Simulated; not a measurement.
# Sb2Au2La4, a composed functional: a self-consistent calculation at fixed positions

Program: an electronic-structure code (development build), plane waves with its own PAW datasets. The cell is a known structure type with other elements put in, then strained and with its atoms displaced. It was generated, and needn't be a real material.

## Input

Lengths are in Å, energies in eV and positions fractional. Keys for the starting density, mixing and convergence are left out.

```yaml
crystal:
  lattice:
    - [5.128562, 4.13038, -0.06149]
    - [5.151605, -4.158655, -0.050053]
    - [0.070215, 0.008834, -6.398478]
  atoms:
    - { symbol: Sb, position: [0.229536, 0.790451, 0.782077] }
    - { symbol: Sb, position: [0.800146, 0.215108, 0.237831] }
    - { symbol: Au, position: [0.482193, 0.522835, 0.005922] }
    - { symbol: Au, position: [0.472304, 0.521855, 0.501845] }
    - { symbol: La, position: [0.635776, 0.001221, 0.708322] }
    - { symbol: La, position: [0.343164, 0.007608, 0.265509] }
    - { symbol: La, position: [0.98601, 0.644844, 0.235391] }
    - { symbol: La, position: [0.98837, 0.338977, 0.739881] }
kpoints:
  mp_grid: { grid: [3, 3, 3], shift: [0.0, 0.5, 0.5] }
magnetization:
  spin_polarized: false
scf:
  occupations: { method: fermi_dirac }
  lower_state_search: "off"
hamiltonian:
  pseudopotentials: { kind: paw }
  xc: { exchange: { rpw86: 0.54, rpbe: 0.46 }, correlation: pbesol }
basis:
  ecutwfc: 420
```

## Result

- Free energy: -64668.5767 eV per cell, -8083.5721 eV per atom (its zero depends on the PAW datasets)
- Energy extrapolated to zero smearing: -64668.3960 eV per cell
- Valence electrons: 112
- k-points at the start of the run: 14
- Spin: not polarised

Electrons near each atom are the smooth valence density's integral over a sphere (radii in Å: Sb 1.40, Au 1.40, La 1.40). The spheres may overlap, only waves up to 11 Å⁻¹ are summed, and the values aren't ionic charges.

| Atom | Electrons |
|---|---|
| Sb 1 | 13.17 |
| Sb 2 | 13.09 |
| Au 3 | 17.78 |
| Au 4 | 17.72 |
| La 5 | 8.18 |
| La 6 | 8.17 |
| La 7 | 8.16 |
| La 8 | 8.16 |

Long-wave Fourier components of the smooth valence density, as its integral over the cell times exp(-iG·r), in electrons:

| h k l | d, Å | Re | Im |
|---|---|---|---|
| 0 1 0 | 6.470 | -20.3 | 3.67 |
| 1 0 0 | 6.435 | -21.3 | -4.70 |
| 0 0 1 | 6.397 | 0.80 | -0.91 |
| 1 1 0 | 5.139 | 38.6 | -4.13 |
| 0 1 1 | 4.575 | -13.4 | 3.51 |
| 1 0 1 | 4.573 | 14.2 | -3.59 |
| 0 1 -1 | 4.523 | 9.91 | 1.26 |
| 1 0 -1 | 4.501 | -9.79 | 1.03 |
| 1 -1 0 | 4.144 | -5.69 | 8.83 |
| 1 1 1 | 4.050 | 4.92 | -0.91 |
| 1 1 -1 | 3.964 | 3.42 | -1.69 |
| 1 -1 1 | 3.483 | -8.22 | -3.97 |
| 1 -1 -1 | 3.474 | 5.61 | -0.58 |
| 0 2 0 | 3.235 | 13.0 | -7.14 |

This state isn't known to be the ground state.
